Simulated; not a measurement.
# B2P2Er2, a composed functional: a self-consistent calculation at fixed positions

Program: an electronic-structure code (development build), plane waves with its own PAW datasets. The cell is a known structure type with other elements put in, then strained and with its atoms displaced. It was generated, and needn't be a real material.

## Input

Lengths are in Å, energies in eV and positions fractional. Keys for the starting density, mixing and convergence are left out.

```yaml
crystal:
  lattice:
    - [4.347874, 0.010364, -0.010875]
    - [0.010364, 4.309922, 0.020032]
    - [-0.015675, 0.028873, 6.240682]
  atoms:
    - { symbol: B, position: [0.037332, 0.034672, 0.994601] }
    - { symbol: B, position: [0.512986, 0.523906, 0.995581] }
    - { symbol: P, position: [0.996997, 0.501239, 0.754579] }
    - { symbol: P, position: [0.513107, 0.995395, 0.185726] }
    - { symbol: Er, position: [0.039394, 0.988909, 0.502752] }
    - { symbol: Er, position: [0.536557, 0.522491, 0.507575] }
kpoints:
  mp_grid: { grid: [4, 4, 3], shift: [0.0, 0.5, 0.0] }
magnetization:
  spin_polarized: false
scf:
  occupations: { method: fermi_dirac }
  lower_state_search: standard
hamiltonian:
  pseudopotentials: { kind: paw }
  xc: { exchange: r2scan, correlation: pbe }
total_charge: 2
basis:
  ecutwfc: 500
```

## Result

- Free energy: -26036.2181 eV per cell, -4339.3697 eV per atom (its zero depends on the PAW datasets)
- Energy extrapolated to zero smearing: -26035.8713 eV per cell
- Valence electrons: 58
- k-points at the start of the run: 24
- Spin: not polarised

Electrons near each atom are the smooth valence density's integral over a sphere (radii in Å: B 1.15, P 1.39, Er 1.40). The spheres may overlap, only waves up to 11 Å⁻¹ are summed, and the values aren't ionic charges.

| Atom | Electrons |
|---|---|
| B 1 | 1.95 |
| B 2 | 1.95 |
| P 3 | 4.45 |
| P 4 | 4.25 |
| Er 5 | 19.99 |
| Er 6 | 20.01 |

Long-wave Fourier components of the smooth valence density, as its integral over the cell times exp(-iG·r), in electrons:

| h k l | d, Å | Re | Im |
|---|---|---|---|
| 0 0 1 | 6.240 | -32.4 | 1.80 |
| 1 0 0 | 4.348 | -0.04 | -0.26 |
| 0 1 0 | 4.310 | 0.03 | 3.70 |
| 1 0 -1 | 3.576 | -0.91 | -4.11 |
| 0 1 1 | 3.562 | 0.71 | -8.65 |
| 1 0 1 | 3.559 | -0.94 | 4.36 |
| 0 1 -1 | 3.531 | 0.84 | 1.65 |
| 0 0 2 | 3.120 | 28.9 | -3.12 |
| 1 1 0 | 3.068 | 26.9 | -8.69 |
| 1 -1 0 | 3.054 | 27.4 | -5.68 |
| 1 1 1 | 2.757 | -24.6 | 7.62 |
| 1 -1 -1 | 2.754 | -25.5 | 4.73 |
| 1 1 -1 | 2.750 | -25.3 | 5.99 |
| 1 -1 1 | 2.732 | -24.7 | 6.38 |

This state isn't known to be the ground state.
